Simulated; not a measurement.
# Al4Rb8, r2SCAN: a self-consistent calculation at fixed positions

Program: an electronic-structure code (development build), plane waves with its own PAW datasets. The cell is a known structure type with other elements put in, at an estimated volume. It was generated, and needn't be a real material.

## Input

Lengths are in Å, energies in eV and positions fractional. Keys for the starting density, mixing and convergence are left out.

```yaml
crystal:
  lattice:
    - [6.759854, 0.0, 0.0]
    - [0.0, 3.761931, 0.0]
    - [0.0, 0.0, 15.140266]
  atoms:
    - { symbol: Al, position: [0.5414, 0.0, 0.9851] }
    - { symbol: Al, position: [0.4586, 0.5, 0.4851] }
    - { symbol: Al, position: [0.9005, 0.5, 0.0] }
    - { symbol: Al, position: [0.0995, 0.0, 0.5] }
    - { symbol: Rb, position: [0.2941, 0.5, 0.0965] }
    - { symbol: Rb, position: [0.7059, 0.0, 0.5965] }
    - { symbol: Rb, position: [0.3559, 0.0, 0.3449] }
    - { symbol: Rb, position: [0.6441, 0.5, 0.8449] }
    - { symbol: Rb, position: [0.8517, 0.5, 0.3893] }
    - { symbol: Rb, position: [0.1483, 0.0, 0.8893] }
    - { symbol: Rb, position: [0.8002, 0.0, 0.14] }
    - { symbol: Rb, position: [0.1998, 0.5, 0.64] }
kpoints:
  mp_grid: { grid: [3, 5, 2], shift: [0.5, 0.5, 0.0] }
magnetization:
  spin_polarized: false
scf:
  occupations: { method: fermi_dirac }
  lower_state_search: "off"
hamiltonian:
  pseudopotentials: { kind: paw }
  xc: r2scan
basis:
  ecutwfc: 500
```

## Result

- Free energy: -28371.6536 eV per cell, -2364.3045 eV per atom (its zero depends on the PAW datasets)
- Energy extrapolated to zero smearing: -28371.5051 eV per cell
- Valence electrons: 84
- k-points at the start of the run: 12
- Spin: not polarised

Electrons near each atom are the smooth valence density's integral over a sphere (radii in Å: Al 1.40, Rb 1.40). The spheres may overlap, only waves up to 11 Å⁻¹ are summed, and the values aren't ionic charges.

| Atom | Electrons |
|---|---|
| Al 1 | 2.06 |
| Al 2 | 2.06 |
| Al 3 | 2.06 |
| Al 4 | 2.06 |
| Rb 5 | 7.58 |
| Rb 6 | 7.58 |
| Rb 7 | 7.59 |
| Rb 8 | 7.59 |
| Rb 9 | 7.58 |
| Rb 10 | 7.58 |
| Rb 11 | 7.59 |
| Rb 12 | 7.59 |

Long-wave Fourier components of the smooth valence density, as its integral over the cell times exp(-iG·r), in electrons:

| h k l | d, Å | Re | Im |
|---|---|---|---|
| 0 0 2 | 7.570 | 9.44 | 0.84 |
| 1 0 0 | 6.760 | -0.47 | 0.00 |
| 1 0 1 | 6.173 | 0.57 | -1.49 |
| 1 0 -1 | 6.173 | -0.57 | -1.49 |
| 1 0 2 | 5.042 | 1.82 | -1.11 |
| 1 0 -2 | 5.042 | 1.82 | 1.11 |
| 1 0 3 | 4.044 | 0.42 | -8.72 |
| 1 0 -3 | 4.044 | -0.42 | -8.72 |
| 0 0 4 | 3.785 | -31.0 | -5.77 |
| 0 1 1 | 3.651 | 0.21 | -3.63 |
| 0 1 -1 | 3.651 | 0.21 | 3.63 |
| 2 0 0 | 3.380 | -18.6 | 0.00 |
| 1 0 4 | 3.303 | -1.93 | 8.20 |
| 1 0 -4 | 3.303 | -1.93 | -8.20 |

This state isn't known to be the ground state.
